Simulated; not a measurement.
# H2Si2Ga2Ca2, r2SCAN: a self-consistent calculation at fixed positions

Program: an electronic-structure code (development build), plane waves with its own PAW datasets. The cell is strained, with displaced atoms. It was generated, and needn't be a real material.

## Input

Lengths are in Å, energies in eV and positions fractional. Keys for the starting density, mixing and convergence are left out.

```yaml
crystal:
  lattice:
    - [4.138859, -0.020501, -4.742887]
    - [-2.065842, 3.589675, 0.018332]
    - [4.109948, 0.012093, 4.718052]
  atoms:
    - { symbol: H, position: [0.372833, 0.344335, 0.295451] }
    - { symbol: H, position: [0.864397, 0.334949, 0.798717] }
    - { symbol: Si, position: [0.465183, 0.654109, 0.881635] }
    - { symbol: Si, position: [0.939639, 0.646647, 0.377986] }
    - { symbol: Ga, position: [0.055431, 0.325614, 0.604736] }
    - { symbol: Ga, position: [0.571436, 0.330353, 0.122167] }
    - { symbol: Ca, position: [0.997729, 0.004357, 0.003665] }
    - { symbol: Ca, position: [0.50389, 0.992024, 0.504902] }
kpoints:
  mp_grid: { grid: [3, 5, 3], shift: [0.0, 0.5, 0.0] }
magnetization:
  spin_polarized: false
scf:
  occupations: { method: fermi_dirac, width: 0.0297 }
  lower_state_search: "off"
hamiltonian:
  pseudopotentials: { kind: paw }
  xc: r2scan
basis:
  ecutwfc: 500
```

## Result

- Free energy: -12537.3776 eV per cell, -1567.1722 eV per atom (its zero depends on the PAW datasets)
- Energy extrapolated to zero smearing: -12537.3776 eV per cell
- Valence electrons: 56
- k-points at the start of the run: 23
- Spin: not polarised

Electrons near each atom are the smooth valence density's integral over a sphere (radii in Å: H 0.66, Si 1.40, Ga 1.40, Ca 1.40). The spheres may overlap, only waves up to 11 Å⁻¹ are summed, and the values aren't ionic charges.

| Atom | Electrons |
|---|---|
| H 1 | 0.67 |
| H 2 | 0.67 |
| Si 3 | 3.32 |
| Si 4 | 3.44 |
| Ga 5 | 12.18 |
| Ga 6 | 12.30 |
| Ca 7 | 8.41 |
| Ca 8 | 8.42 |

Long-wave Fourier components of the smooth valence density, as its integral over the cell times exp(-iG·r), in electrons:

| h k l | d, Å | Re | Im |
|---|---|---|---|
| 1 0 0 | 5.707 | 0.27 | 1.88 |
| 0 0 1 | 5.697 | -0.75 | -0.94 |
| 1 0 -1 | 4.730 | -8.72 | -5.01 |
| 1 -1 0 | 3.807 | -0.50 | 0.64 |
| 0 1 -1 | 3.781 | 0.85 | -0.47 |
| 0 1 0 | 3.587 | 0.42 | -15.9 |
| 1 -1 1 | 3.579 | -1.07 | -14.9 |
| 1 0 1 | 3.573 | 1.37 | 15.7 |
| 2 0 -1 | 2.887 | -0.17 | -0.62 |
| 1 0 -2 | 2.883 | 1.07 | -0.41 |
| 1 -1 -1 | 2.868 | 25.0 | -9.98 |
| 2 -1 0 | 2.866 | 14.8 | 13.9 |
| 2 0 0 | 2.853 | 24.4 | -10.3 |
| 1 1 -1 | 2.849 | 12.8 | 15.2 |

This state isn't known to be the ground state.
